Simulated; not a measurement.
# Ga4Ni2Y, PBE: a self-consistent calculation at fixed positions

Program: an electronic-structure code (development build), plane waves with its own PAW datasets. The cell is a crystal's, with a point defect. It was generated, and needn't be a real material.

## Input

Lengths are in Å, energies in eV and positions fractional. Keys for the starting density, mixing and convergence are left out.

```yaml
crystal:
  lattice:
    - [4.153475, 0.023032, 0.023842]
    - [2.048721, -5.005736, -0.001438]
    - [-0.038207, -0.017599, -6.663914]
  atoms:
    - { symbol: Ga, position: [0.487862, 0.240943, 0.942394] }
    - { symbol: Ga, position: [0.604068, 0.740007, 0.436201] }
    - { symbol: Ga, position: [0.633389, 0.785955, 0.00703] }
    - { symbol: Ga, position: [0.334701, 0.283338, 0.516596] }
    - { symbol: Ni, position: [0.823222, 0.377879, 0.746015] }
    - { symbol: Ni, position: [0.206175, 0.620217, 0.289982] }
    - { symbol: "Y", position: [0.899756, 0.139206, 0.236336] }
kpoints:
  mp_grid: { grid: [5, 4, 3], shift: [0.5, 0.5, 0.0] }
magnetization:
  spin_polarized: false
scf:
  occupations: { method: fermi_dirac }
  lower_state_search: "off"
hamiltonian:
  pseudopotentials: { kind: paw }
  xc: pbe
basis:
  ecutwfc: 420
```

## Result

- Free energy: -30660.0331 eV per cell, -4380.0047 eV per atom (its zero depends on the PAW datasets)
- Energy extrapolated to zero smearing: -30659.9517 eV per cell
- Valence electrons: 99
- k-points at the start of the run: 30
- Spin: not polarised

Electrons near each atom are the smooth valence density's integral over a sphere (radii in Å: Ga 1.40, Ni 1.38, Y 1.40). The spheres may overlap, only waves up to 11 Å⁻¹ are summed, and the values aren't ionic charges.

| Atom | Electrons |
|---|---|
| Ga 1 | 12.27 |
| Ga 2 | 12.11 |
| Ga 3 | 11.91 |
| Ga 4 | 12.16 |
| Ni 5 | 17.47 |
| Ni 6 | 17.82 |
| Y 7 | 9.06 |

Long-wave Fourier components of the smooth valence density, as its integral over the cell times exp(-iG·r), in electrons:

| h k l | d, Å | Re | Im |
|---|---|---|---|
| 0 0 1 | 6.663 | -3.63 | -8.29 |
| 0 1 0 | 5.017 | -18.1 | -6.36 |
| 0 1 1 | 4.018 | 33.7 | -6.39 |
| 0 1 -1 | 3.998 | -15.6 | 2.64 |
| 1 0 0 | 3.853 | -14.1 | 7.12 |
| 1 1 0 | 3.822 | -5.36 | 1.10 |
| 1 0 -1 | 3.354 | 14.7 | 15.5 |
| 0 0 2 | 3.332 | 0.12 | 15.6 |
| 1 1 -1 | 3.328 | -16.0 | 8.61 |
| 1 0 1 | 3.317 | -23.2 | 10.1 |
| 1 1 1 | 3.304 | 18.2 | -4.16 |
| 0 1 2 | 2.782 | 7.96 | -0.21 |
| 0 1 -2 | 2.769 | 21.7 | 8.94 |
| 1 -1 0 | 2.619 | -4.15 | 8.66 |

This state isn't known to be the ground state.
